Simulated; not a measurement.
# CH3Cl, PBE: a self-consistent calculation at fixed positions

Program: an electronic-structure code (development build), plane waves with its own PAW datasets. The system is an isolated atom, molecule or cluster in a periodic box.

## Input

Lengths are in Å, energies in eV and positions fractional. Keys for the starting density, mixing and convergence are left out.

```yaml
crystal:
  lattice:
    - [12.026643, 0.0, 0.0]
    - [0.0, 12.699847, 0.0]
    - [0.0, 0.0, 12.120097]
  atoms:
    - { symbol: C, position: [0.513367314, 0.460426097, 0.493381196] }
    - { symbol: H, position: [0.563470307, 0.46543867, 0.566836222] }
    - { symbol: H, position: [0.436529693, 0.417671611, 0.524697168] }
    - { symbol: H, position: [0.550816855, 0.413389789, 0.433163778] }
    - { symbol: Cl, position: [0.469636998, 0.586610211, 0.443075817] }
kpoints:
  mp_grid: { grid: [1, 1, 1], shift: [0.0, 0.0, 0.0] }
magnetization:
  spin_polarized: false
scf:
  occupations: { method: fixed }
  lower_state_search: "off"
hamiltonian:
  pseudopotentials: { kind: paw }
  xc: pbe
basis:
  ecutwfc: 420
```

## Result

- Free energy: -1379.1099 eV per cell, -275.8220 eV per atom (its zero depends on the PAW datasets)
- Valence electrons: 14
- k-points at the start of the run: 1
- Spin: not polarised

Electrons near each atom are the smooth valence density's integral over a sphere (radii in Å: C 1.06, H 0.66, Cl 1.28). The spheres may overlap, only waves up to 11 Å⁻¹ are summed, and the values aren't ionic charges.

| Atom | Electrons |
|---|---|
| C 1 | 4.48 |
| H 2 | 0.89 |
| H 3 | 0.82 |
| H 4 | 0.93 |
| Cl 5 | 6.31 |

Long-wave Fourier components of the smooth valence density, as its integral over the cell times exp(-iG·r), in electrons:

| h k l | d, Å | Re | Im |
|---|---|---|---|
| 0 1 0 | 12.700 | -12.1 | 1.48 |
| 0 0 1 | 12.120 | -12.9 | -2.41 |
| 1 0 0 | 12.027 | -13.1 | -0.69 |
| 0 1 1 | 8.768 | 12.3 | 0.74 |
| 0 1 -1 | 8.768 | 10.1 | -3.19 |
| 1 1 0 | 8.732 | 12.1 | -0.90 |
| 1 -1 0 | 8.732 | 10.6 | 1.88 |
| 1 0 1 | 8.537 | 11.7 | 2.89 |
| 1 0 -1 | 8.537 | 12.5 | -1.66 |
| 1 1 1 | 7.085 | -11.9 | -1.40 |
| 1 1 -1 | 7.085 | -10.5 | 2.82 |
| 1 -1 1 | 7.085 | -8.45 | -3.19 |
| 1 -1 -1 | 7.085 | -11.2 | 0.02 |
| 0 2 0 | 6.350 | 7.55 | -1.86 |

This state isn't known to be the ground state.
